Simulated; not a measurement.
# K2SbHgCl6, LC-ωPBE: a self-consistent calculation at fixed positions

Program: an electronic-structure code (development build), plane waves with its own PAW datasets. The cell is a known structure type with other elements put in, at an estimated volume. It was generated, and needn't be a real material.

## Input

Lengths are in Å, energies in eV and positions fractional. Keys for the starting density, mixing and convergence are left out.

```yaml
crystal:
  lattice:
    - [0.0, 5.312611, 5.312611]
    - [5.312611, 0.0, 5.312611]
    - [5.312611, 5.312611, 0.0]
  atoms:
    - { symbol: K, position: [0.25, 0.25, 0.25] }
    - { symbol: K, position: [0.75, 0.75, 0.75] }
    - { symbol: Sb, position: [0.0, 0.0, 0.0] }
    - { symbol: Hg, position: [0.5, 0.5, 0.5] }
    - { symbol: Cl, position: [0.75373, 0.24627, 0.24627] }
    - { symbol: Cl, position: [0.24627, 0.75373, 0.24627] }
    - { symbol: Cl, position: [0.24627, 0.75373, 0.75373] }
    - { symbol: Cl, position: [0.75373, 0.24627, 0.75373] }
    - { symbol: Cl, position: [0.24627, 0.24627, 0.75373] }
    - { symbol: Cl, position: [0.75373, 0.75373, 0.24627] }
kpoints:
  mp_grid: { grid: [2, 2, 2], shift: [0, 0, 0] }
magnetization:
  spin_polarized: false
scf:
  occupations: { method: fermi_dirac }
hamiltonian:
  pseudopotentials: { kind: paw }
  xc: lc_wpbe
basis:
  ecutwfc: 420
```

## Result

The hybrid ran on the mesh above. Its free energy and density were then corrected to a 3×3×3 mesh, by adding the change that a PBE run showed between the two meshes.

- Free energy: -29862.3728 eV per cell, -2986.2373 eV per atom (its zero depends on the PAW datasets)
- Valence electrons: 95
- k-points at the start of the run: 3
- Spin: not polarised

Electrons near each atom are the smooth valence density's integral over a sphere (radii in Å: K 1.40, Sb 1.40, Hg 1.40, Cl 1.28). The spheres may overlap, only waves up to 11 Å⁻¹ are summed, and the values aren't ionic charges.

| Atom | Electrons |
|---|---|
| K 1 | 7.75 |
| K 2 | 7.75 |
| Sb 3 | 12.83 |
| Hg 4 | 18.51 |
| Cl 5 | 6.25 |
| Cl 6 | 6.25 |
| Cl 7 | 6.25 |
| Cl 8 | 6.25 |
| Cl 9 | 6.25 |
| Cl 10 | 6.25 |

Long-wave Fourier components of the smooth valence density, as its integral over the cell times exp(-iG·r), in electrons:

| h k l | d, Å | Re | Im |
|---|---|---|---|
| 0 0 1 | 6.135 | -4.08 | 0.00 |
| 0 1 0 | 6.135 | -4.08 | 0.00 |
| 1 0 0 | 6.135 | -4.08 | 0.00 |
| 1 1 1 | 6.135 | -4.08 | 0.00 |
| 0 1 1 | 5.313 | 26.3 | 0.00 |
| 1 0 1 | 5.313 | 26.3 | 0.00 |
| 1 1 0 | 5.313 | 26.3 | 0.00 |
| 1 2 1 | 3.757 | 27.4 | 0.00 |
| 2 1 1 | 3.757 | 27.4 | 0.00 |
| 0 1 -1 | 3.757 | 27.4 | 0.00 |
| 1 0 -1 | 3.757 | 27.4 | 0.00 |
| 1 1 2 | 3.757 | 27.4 | 0.00 |
| 1 -1 0 | 3.757 | 27.4 | 0.00 |
| 0 1 2 | 3.204 | -4.16 | 0.00 |

This state isn't known to be the ground state.
